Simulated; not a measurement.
# S4Cu2Ti2, r2SCAN: a self-consistent calculation at fixed positions

Program: an electronic-structure code (development build), plane waves with its own PAW datasets. The cell is a known structure type with other elements put in, at an estimated volume. It was generated, and needn't be a real material.

## Input

Lengths are in Å, energies in eV and positions fractional. Keys for the starting density, mixing and convergence are left out.

```yaml
crystal:
  lattice:
    - [1.56879392, 2.71722953, 0.0]
    - [-1.56879392, 2.71722953, 0.0]
    - [0.0, 0.0, 14.65091608]
  atoms:
    - { symbol: S, position: [0.0, 0.0, 0.156] }
    - { symbol: S, position: [0.0, 0.0, 0.656] }
    - { symbol: S, position: [0.0, 0.0, 0.344] }
    - { symbol: S, position: [0.0, 0.0, 0.844] }
    - { symbol: Cu, position: [0.0, 0.0, 0.5], spin: 1.0 }
    - { symbol: Cu, position: [0.0, 0.0, 0.0], spin: -1.0 }
    - { symbol: Ti, position: [0.3333, 0.3334, 0.25], spin: 1.0 }
    - { symbol: Ti, position: [0.6666, 0.6667, 0.75], spin: -1.0 }
kpoints:
  mp_grid: { grid: [7, 7, 2], shift: [0.0, 0.0, 0.0] }
magnetization:
  spin_polarized: true
scf:
  occupations: { method: fermi_dirac }
hamiltonian:
  pseudopotentials: { kind: paw }
  xc: r2scan
basis:
  ecutwfc: 500
```

## Result

- Free energy: -21900.6726 eV per cell, -2737.5841 eV per atom (its zero depends on the PAW datasets)
- Energy extrapolated to zero smearing: -21900.6309 eV per cell
- Valence electrons: 86
- k-points at the start of the run: 50
- Spin: collinear
- Total spin moment of the cell: about 0.0 μB

Electrons near each atom are the smooth valence density's integral over a sphere (radii in Å: S 1.32, Cu 1.40, Ti 1.40). The spheres may overlap, only waves up to 11 Å⁻¹ are summed, and the values aren't ionic charges. The spin moments are the program's own, from other spheres that don't overlap.

| Atom | Electrons | Spin moment, μB |
|---|---|---|
| S 1 | 5.74 | -0.01 |
| S 2 | 5.74 | 0.01 |
| S 3 | 5.74 | -0.01 |
| S 4 | 5.74 | 0.01 |
| Cu 5 | 18.41 | 0.00 |
| Cu 6 | 18.41 | 0.00 |
| Ti 7 | 11.85 | 0.32 |
| Ti 8 | 11.85 | -0.32 |

Long-wave Fourier components of the smooth valence density, as its integral over the cell times exp(-iG·r), in electrons:

| h k l | d, Å | Re | Im |
|---|---|---|---|
| 0 0 2 | 7.325 | 6.38 | 0.00 |
| 0 0 4 | 3.663 | 38.3 | 0.00 |
| 1 0 0 | 2.717 | 29.8 | 0.00 |
| 0 1 0 | 2.717 | 29.8 | 0.00 |
| 1 1 0 | 2.717 | 29.8 | 0.00 |
| 1 0 1 | 2.672 | -11.6 | 0.00 |
| 1 0 -1 | 2.672 | 11.6 | 0.00 |
| 0 1 1 | 2.672 | -11.6 | 0.00 |
| 0 1 -1 | 2.672 | 11.6 | 0.00 |
| 1 1 1 | 2.672 | 11.6 | 0.00 |
| 1 1 -1 | 2.672 | -11.6 | 0.00 |
| 1 0 2 | 2.548 | 30.3 | 0.00 |
| 1 0 -2 | 2.548 | 30.3 | 0.00 |
| 0 1 2 | 2.548 | 30.3 | 0.00 |

This state isn't known to be the ground state.
